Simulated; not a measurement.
# O4I2Bi2Li2, a composed functional: a self-consistent calculation at fixed positions

Program: an electronic-structure code (development build), plane waves with its own PAW datasets. The cell is a known structure type with other elements put in, at an estimated volume, with no exact symmetry. It was generated, and needn't be a real material.

## Input

Lengths are in Å, energies in eV and positions fractional. Keys for the starting density, mixing and convergence are left out.

```yaml
crystal:
  lattice:
    - [5.59299343, -0.00669742, 0.18569943]
    - [2.80425961, -6.56422846, 0.16422914]
    - [-0.17869944, 0.05926425, -5.47814867]
  atoms:
    - { symbol: O, position: [0.234781, 0.995345, 0.970464] }
    - { symbol: O, position: [0.767899, 0.980899, 0.483453] }
    - { symbol: O, position: [0.765117, 0.99034, 0.968767] }
    - { symbol: O, position: [0.202649, 0.013717, 0.525062] }
    - { symbol: I, position: [0.701823, 0.540423, 0.70247] }
    - { symbol: I, position: [0.241488, 0.496587, 0.241379] }
    - { symbol: Bi, position: [0.067791, 0.870247, 0.744263] }
    - { symbol: Bi, position: [0.918427, 0.189618, 0.26089] }
    - { symbol: Li, position: [0.404902, 0.203557, 0.739786] }
    - { symbol: Li, position: [0.590581, 0.757754, 0.261018] }
kpoints:
  mp_grid: { grid: [4, 3, 4], shift: [0.0, 0.0, 0.0] }
magnetization:
  spin_polarized: false
scf:
  occupations: { method: fermi_dirac }
  lower_state_search: "off"
hamiltonian:
  pseudopotentials: { kind: paw }
  xc: { exchange: { b88: 0.73, pbe: 0.27 }, correlation: lda }
basis:
  ecutwfc: 420
```

## Result

- Free energy: -42951.4745 eV per cell, -4295.1475 eV per atom (its zero depends on the PAW datasets)
- Energy extrapolated to zero smearing: -42951.3892 eV per cell
- Valence electrons: 94
- k-points at the start of the run: 26
- Spin: not polarised

Electrons near each atom are the smooth valence density's integral over a sphere (radii in Å: O 0.95, I 1.40, Bi 1.40, Li 1.40). The spheres may overlap, only waves up to 11 Å⁻¹ are summed, and the values aren't ionic charges.

| Atom | Electrons |
|---|---|
| O 1 | 5.71 |
| O 2 | 5.61 |
| O 3 | 5.61 |
| O 4 | 5.76 |
| I 5 | 15.16 |
| I 6 | 15.17 |
| Bi 7 | 13.40 |
| Bi 8 | 12.67 |
| Li 9 | 2.39 |
| Li 10 | 2.34 |

Long-wave Fourier components of the smooth valence density, as its integral over the cell times exp(-iG·r), in electrons:

| h k l | d, Å | Re | Im |
|---|---|---|---|
| 0 1 0 | 6.560 | 7.63 | 1.75 |
| 0 0 1 | 5.468 | -5.07 | 1.78 |
| 1 1 0 | 5.140 | 18.0 | -3.11 |
| 1 0 0 | 5.136 | 16.4 | 0.47 |
| 0 1 -1 | 4.246 | 18.7 | -7.38 |
| 0 1 1 | 4.156 | -13.8 | 6.63 |
| 1 1 -1 | 3.881 | -13.5 | 1.68 |
| 1 0 -1 | 3.845 | 10.4 | -1.11 |
| 1 0 1 | 3.650 | -11.4 | -7.65 |
| 1 1 1 | 3.623 | 10.9 | 6.99 |
| 1 2 0 | 3.445 | 6.51 | 0.20 |
| 1 -1 0 | 3.441 | 12.6 | 2.06 |
| 0 2 0 | 3.280 | 29.2 | -1.81 |
| 1 2 -1 | 2.994 | 36.0 | -8.81 |

This state isn't known to be the ground state.
